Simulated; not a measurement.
# Sb4F2S2Ho2, PBE: a self-consistent calculation at fixed positions

Program: an electronic-structure code (development build), plane waves with its own PAW datasets. The cell is a stack of two films. It was generated, and needn't be a real material.

## Input

Lengths are in Å, energies in eV and positions fractional. Keys for the starting density, mixing and convergence are left out.

```yaml
crystal:
  lattice:
    - [3.830474, -0.020866, -0.070406]
    - [-0.966276, 3.679626, -0.032555]
    - [-0.352304, -0.267712, 18.439819]
  atoms:
    - { symbol: Sb, position: [0.403935, 0.381434, 0.220973] }
    - { symbol: Sb, position: [0.363764, 0.298777, 0.492099] }
    - { symbol: Sb, position: [0.679308, 0.983011, 0.078366] }
    - { symbol: Sb, position: [0.706854, 0.960133, 0.354956] }
    - { symbol: F, position: [0.106548, 0.581108, 0.604162] }
    - { symbol: F, position: [0.554881, 0.095371, 0.602439] }
    - { symbol: S, position: [0.60325, 0.553464, 0.868596] }
    - { symbol: S, position: [0.079835, 0.094171, 0.752818] }
    - { symbol: Ho, position: [0.60268, 0.561619, 0.696686] }
    - { symbol: Ho, position: [0.034727, 0.070762, 0.923753] }
kpoints:
  mp_grid: { grid: [5, 5, 1], shift: [0.0, 0.0, 0.0] }
magnetization:
  spin_polarized: false
scf:
  occupations: { method: fermi_dirac }
  lower_state_search: "off"
hamiltonian:
  pseudopotentials: { kind: paw }
  xc: pbe
basis:
  ecutwfc: 420
```

## Result

- Free energy: -51997.3249 eV per cell, -5199.7325 eV per atom (its zero depends on the PAW datasets)
- Energy extrapolated to zero smearing: -51996.5905 eV per cell
- Valence electrons: 128
- k-points at the start of the run: 13
- Spin: not polarised

Electrons near each atom are the smooth valence density's integral over a sphere (radii in Å: Sb 1.40, F 0.96, S 1.32, Ho 1.40). The spheres may overlap, only waves up to 11 Å⁻¹ are summed, and the values aren't ionic charges.

| Atom | Electrons |
|---|---|
| Sb 1 | 12.80 |
| Sb 2 | 12.67 |
| Sb 3 | 12.88 |
| Sb 4 | 12.85 |
| F 5 | 6.65 |
| F 6 | 6.65 |
| S 7 | 5.41 |
| S 8 | 5.38 |
| Ho 9 | 18.87 |
| Ho 10 | 19.00 |

Long-wave Fourier components of the smooth valence density, as its integral over the cell times exp(-iG·r), in electrons:

| h k l | d, Å | Re | Im |
|---|---|---|---|
| 0 0 1 | 18.425 | -3.54 | 13.9 |
| 0 0 2 | 9.212 | -1.37 | -5.35 |
| 0 0 3 | 6.142 | 12.3 | 9.98 |
| 0 0 4 | 4.606 | -7.59 | 18.4 |
| 1 0 0 | 3.697 | -20.0 | 10.4 |
| 0 0 5 | 3.685 | -24.3 | 3.00 |
| 0 1 0 | 3.673 | 8.59 | -15.0 |
| 1 0 -1 | 3.655 | 18.8 | -3.24 |
| 0 1 -1 | 3.622 | 25.1 | 12.9 |
| 1 0 1 | 3.595 | 18.9 | 14.1 |
| 0 1 1 | 3.583 | 13.5 | -10.5 |
| 1 0 -2 | 3.484 | 12.6 | -27.9 |
| 0 1 -2 | 3.446 | 18.4 | -29.4 |
| 1 0 2 | 3.381 | 15.4 | 13.1 |

This state isn't known to be the ground state.
